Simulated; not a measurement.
# Mn4O8Zn2, r2SCAN: a self-consistent calculation at fixed positions

Program: an electronic-structure code (development build), plane waves with its own PAW datasets. The cell is a known structure type with other elements put in, at an estimated volume. It was generated, and needn't be a real material.

## Input

Lengths are in Å, energies in eV and positions fractional. Keys for the starting density, mixing and convergence are left out.

```yaml
crystal:
  lattice:
    - [0.0, 4.21801331, 4.21801331]
    - [4.21801331, 0.0, 4.21801331]
    - [4.21801331, 4.21801331, 0.0]
  atoms:
    - { symbol: Mn, position: [0.625, 0.625, 0.625] }
    - { symbol: Mn, position: [0.125, 0.625, 0.625] }
    - { symbol: Mn, position: [0.625, 0.625, 0.125] }
    - { symbol: Mn, position: [0.625, 0.125, 0.625] }
    - { symbol: O, position: [0.38, 0.38, 0.38] }
    - { symbol: O, position: [0.39, 0.87, 0.87] }
    - { symbol: O, position: [0.38, 0.38, 0.86] }
    - { symbol: O, position: [0.87, 0.39, 0.87] }
    - { symbol: O, position: [0.86, 0.38, 0.38] }
    - { symbol: O, position: [0.87, 0.87, 0.87] }
    - { symbol: O, position: [0.38, 0.86, 0.38] }
    - { symbol: O, position: [0.87, 0.87, 0.39] }
    - { symbol: Zn, position: [0.0, 0.0, 0.0] }
    - { symbol: Zn, position: [0.25, 0.25, 0.25] }
kpoints:
  mp_grid: { grid: [4, 4, 4], shift: [0.0, 0.0, 0.0] }
magnetization:
  spin_polarized: false
scf:
  occupations: { method: fermi_dirac, width: 0.0497 }
  lower_state_search: "off"
hamiltonian:
  pseudopotentials: { kind: paw }
  xc: r2scan
basis:
  ecutwfc: 500
```

## Result

- Free energy: -26813.1894 eV per cell, -1915.2278 eV per atom (its zero depends on the PAW datasets)
- Energy extrapolated to zero smearing: -26813.0801 eV per cell
- Valence electrons: 132
- k-points at the start of the run: 8
- Spin: not polarised

Electrons near each atom are the smooth valence density's integral over a sphere (radii in Å: Mn 1.40, O 0.95, Zn 1.40). The spheres may overlap, only waves up to 11 Å⁻¹ are summed, and the values aren't ionic charges.

| Atom | Electrons |
|---|---|
| Mn 1 | 14.67 |
| Mn 2 | 14.67 |
| Mn 3 | 14.67 |
| Mn 4 | 14.67 |
| O 5 | 5.69 |
| O 6 | 5.69 |
| O 7 | 5.69 |
| O 8 | 5.69 |
| O 9 | 5.69 |
| O 10 | 5.69 |
| O 11 | 5.69 |
| O 12 | 5.69 |
| Zn 13 | 12.18 |
| Zn 14 | 12.18 |

Long-wave Fourier components of the smooth valence density, as the integral over the cell of the density times exp(-iG·r), in electrons:

| h k l | d, Å | Re | Im |
|---|---|---|---|
| 0 0 1 | 4.870 | -9.18 | 9.18 |
| 0 1 0 | 4.870 | -9.18 | 9.18 |
| 1 0 0 | 4.870 | -9.18 | 9.18 |
| 1 1 1 | 4.870 | -9.18 | -9.18 |
| 0 1 -1 | 2.983 | 16.9 | 0.00 |
| 1 0 -1 | 2.983 | 16.9 | 0.00 |
| 1 1 2 | 2.983 | 16.9 | 0.00 |
| 1 -1 0 | 2.983 | 16.9 | 0.00 |
| 1 2 1 | 2.983 | 16.9 | 0.00 |
| 2 1 1 | 2.983 | 16.9 | 0.00 |
| 0 1 2 | 2.544 | 20.4 | 20.4 |
| 0 2 1 | 2.544 | 20.4 | 20.4 |
| 1 0 2 | 2.544 | 20.4 | 20.4 |
| 1 1 -1 | 2.544 | 20.4 | -20.4 |

This state isn't known to be the ground state. Spin polarisation was switched off, and a magnetic state may lie much lower.
